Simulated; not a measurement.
# Ca4As2, r2SCAN: a self-consistent calculation at fixed positions

Program: an electronic-structure code (development build), plane waves with its own PAW datasets. The cell matches entry 9008351 of the Crystallography Open Database, at 0.983 times its volume per atom.

## Input

Lengths are in Å, energies in eV and positions fractional. Keys for the starting density, mixing and convergence are left out.

```yaml
crystal:
  lattice:
    - [0.0, 4.6028, 0.0]
    - [4.6028, 0.0, 0.0]
    - [2.3014, 2.3014, -7.734295]
  atoms:
    - { symbol: Ca, position: [0.5, 0.0, 0.0] }
    - { symbol: Ca, position: [0.0, 0.5, 0.0] }
    - { symbol: Ca, position: [0.328, 0.328, 0.344] }
    - { symbol: Ca, position: [0.672, 0.672, 0.656] }
    - { symbol: As, position: [0.135, 0.135, 0.73] }
    - { symbol: As, position: [0.865, 0.865, 0.27] }
kpoints:
  mp_grid: { grid: [4, 4, 3], shift: [0.5, 0.5, 0.5] }
magnetization:
  spin_polarized: false
scf:
  occupations: { method: fermi_dirac }
  lower_state_search: "off"
hamiltonian:
  pseudopotentials: { kind: paw }
  xc: r2scan
basis:
  ecutwfc: 500
```

## Result

- Free energy: -17022.5033 eV per cell, -2837.0839 eV per atom (its zero depends on the PAW datasets)
- Energy extrapolated to zero smearing: -17022.4921 eV per cell
- Valence electrons: 70
- k-points at the start of the run: 16
- Spin: not polarised

Electrons near each atom are the smooth valence density's integral over a sphere (radii in Å: Ca 1.40, As 1.40). The spheres may overlap, only waves up to 11 Å⁻¹ are summed, and the values aren't ionic charges.

| Atom | Electrons |
|---|---|
| Ca 1 | 8.50 |
| Ca 2 | 8.50 |
| Ca 3 | 8.36 |
| Ca 4 | 8.36 |
| As 5 | 14.12 |
| As 6 | 14.12 |

Long-wave Fourier components of the smooth valence density, as its integral over the cell times exp(-iG·r), in electrons:

| h k l | d, Å | Re | Im |
|---|---|---|---|
| 0 0 1 | 7.734 | 4.46 | 0.00 |
| 0 1 0 | 4.412 | 9.49 | 0.00 |
| 0 1 1 | 4.412 | 9.49 | 0.00 |
| 1 0 0 | 4.412 | 9.49 | 0.00 |
| 1 0 1 | 4.412 | 9.49 | 0.00 |
| 0 0 2 | 3.867 | -14.3 | 0.00 |
| 0 1 2 | 3.434 | -6.17 | 0.00 |
| 0 1 -1 | 3.434 | -6.17 | 0.00 |
| 1 0 2 | 3.434 | -6.17 | 0.00 |
| 1 0 -1 | 3.434 | -6.17 | 0.00 |
| 1 1 1 | 3.255 | 21.6 | 0.00 |
| 1 -1 0 | 3.255 | 21.6 | 0.00 |
| 1 1 0 | 3.000 | -19.8 | 0.00 |
| 1 1 2 | 3.000 | -19.8 | 0.00 |

This state isn't known to be the ground state.
